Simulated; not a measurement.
# Au, PBEsol: a self-consistent calculation at fixed positions

Program: an electronic-structure code (development build), plane waves with its own PAW datasets. The cell is a known structure type with other elements put in, at an estimated volume. It was generated, and needn't be a real material.

## Input

Lengths are in Å, energies in eV and positions fractional. Keys for the starting density, mixing and convergence are left out.

```yaml
crystal:
  lattice:
    - [0.0, 2.127549, 2.127549]
    - [2.127549, 0.0, 2.127549]
    - [2.127549, 2.127549, 0.0]
  atoms:
    - { symbol: Au, position: [0.0, 0.0, 0.0] }
kpoints:
  mp_grid: { grid: [7, 7, 7], shift: [0.0, 0.0, 0.0] }
magnetization:
  spin_polarized: false
scf:
  occupations: { method: fermi_dirac }
  lower_state_search: "off"
hamiltonian:
  pseudopotentials: { kind: paw }
  xc: pbesol
basis:
  ecutwfc: 420
```

## Result

- Free energy: -13007.0280 eV per cell, -13007.0280 eV per atom (its zero depends on the PAW datasets)
- Energy extrapolated to zero smearing: -13007.0266 eV per cell
- Valence electrons: 19
- k-points at the start of the run: 20
- Spin: not polarised

Electrons near each atom are the smooth valence density's integral over a sphere (radii in Å: Au 1.40). The spheres may overlap, only waves up to 11 Å⁻¹ are summed, and the values aren't ionic charges.

| Atom | Electrons |
|---|---|
| Au 1 | 17.69 |

Long-wave Fourier components of the smooth valence density, as its integral over the cell times exp(-iG·r), in electrons:

| h k l | d, Å | Re | Im |
|---|---|---|---|
| 0 0 1 | 2.457 | 9.48 | 0.00 |
| 0 1 0 | 2.457 | 9.48 | 0.00 |
| 1 0 0 | 2.457 | 9.48 | 0.00 |
| 1 1 1 | 2.457 | 9.48 | 0.00 |
| 0 1 1 | 2.127 | 7.80 | 0.00 |
| 1 0 1 | 2.127 | 7.80 | 0.00 |
| 1 1 0 | 2.127 | 7.80 | 0.00 |
| 0 1 -1 | 1.504 | 3.83 | 0.00 |
| 1 0 -1 | 1.504 | 3.83 | 0.00 |
| 1 1 2 | 1.504 | 3.83 | 0.00 |
| 1 2 1 | 1.504 | 3.83 | 0.00 |
| 1 -1 0 | 1.504 | 3.83 | 0.00 |
| 2 1 1 | 1.504 | 3.83 | 0.00 |
| 1 1 -1 | 1.283 | 2.26 | 0.00 |

This state isn't known to be the ground state.
